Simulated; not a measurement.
# CrCl2, r2SCAN: a self-consistent calculation at fixed positions

Program: an electronic-structure code (development build), plane waves with its own PAW datasets. The cell is a known structure type with other elements put in, at an estimated volume. It was generated, and needn't be a real material.

## Input

Lengths are in Å, energies in eV and positions fractional. Keys for the starting density, mixing and convergence are left out.

```yaml
crystal:
  lattice:
    - [0.0, 3.25335266, 3.25335266]
    - [3.25335266, 0.0, 3.25335266]
    - [3.25335266, 3.25335266, 0.0]
  atoms:
    - { symbol: Cr, position: [0.0, 0.0, 0.0] }
    - { symbol: Cl, position: [0.25, 0.25, 0.25] }
    - { symbol: Cl, position: [0.75, 0.75, 0.75] }
kpoints:
  mp_grid: { grid: [5, 5, 5], shift: [0.0, 0.0, 0.0] }
magnetization:
  spin_polarized: false
scf:
  occupations: { method: fermi_dirac }
  lower_state_search: "off"
hamiltonian:
  pseudopotentials: { kind: paw }
  xc: r2scan
basis:
  ecutwfc: 500
```

## Result

- Free energy: -5549.8163 eV per cell, -1849.9388 eV per atom (its zero depends on the PAW datasets)
- Energy extrapolated to zero smearing: -5549.8101 eV per cell
- Valence electrons: 28
- k-points at the start of the run: 10
- Spin: not polarised

Electrons near each atom are the smooth valence density's integral over a sphere (radii in Å: Cr 1.40, Cl 1.28). The spheres may overlap, only waves up to 11 Å⁻¹ are summed, and the values aren't ionic charges.

| Atom | Electrons |
|---|---|
| Cr 1 | 12.53 |
| Cl 2 | 6.18 |
| Cl 3 | 6.18 |

Long-wave Fourier components of the smooth valence density, as the integral over the cell of the density times exp(-iG·r), in electrons:

| h k l | d, Å | Re | Im |
|---|---|---|---|
| 0 0 1 | 3.757 | 10.4 | 0.00 |
| 0 1 0 | 3.757 | 10.4 | 0.00 |
| 1 0 0 | 3.757 | 10.4 | 0.00 |
| 1 1 1 | 3.757 | 10.4 | 0.00 |
| 0 1 1 | 3.253 | 1.96 | 0.00 |
| 1 0 1 | 3.253 | 1.96 | 0.00 |
| 1 1 0 | 3.253 | 1.96 | 0.00 |
| 0 1 -1 | 2.300 | 11.8 | 0.00 |
| 1 0 -1 | 2.300 | 11.8 | 0.00 |
| 1 1 2 | 2.300 | 11.8 | 0.00 |
| 1 2 1 | 2.300 | 11.8 | 0.00 |
| 1 -1 0 | 2.300 | 11.8 | 0.00 |
| 2 1 1 | 2.300 | 11.8 | 0.00 |
| 0 1 2 | 1.962 | 6.56 | 0.00 |

This state isn't known to be the ground state. Spin polarisation was switched off, and a magnetic state may lie much lower.
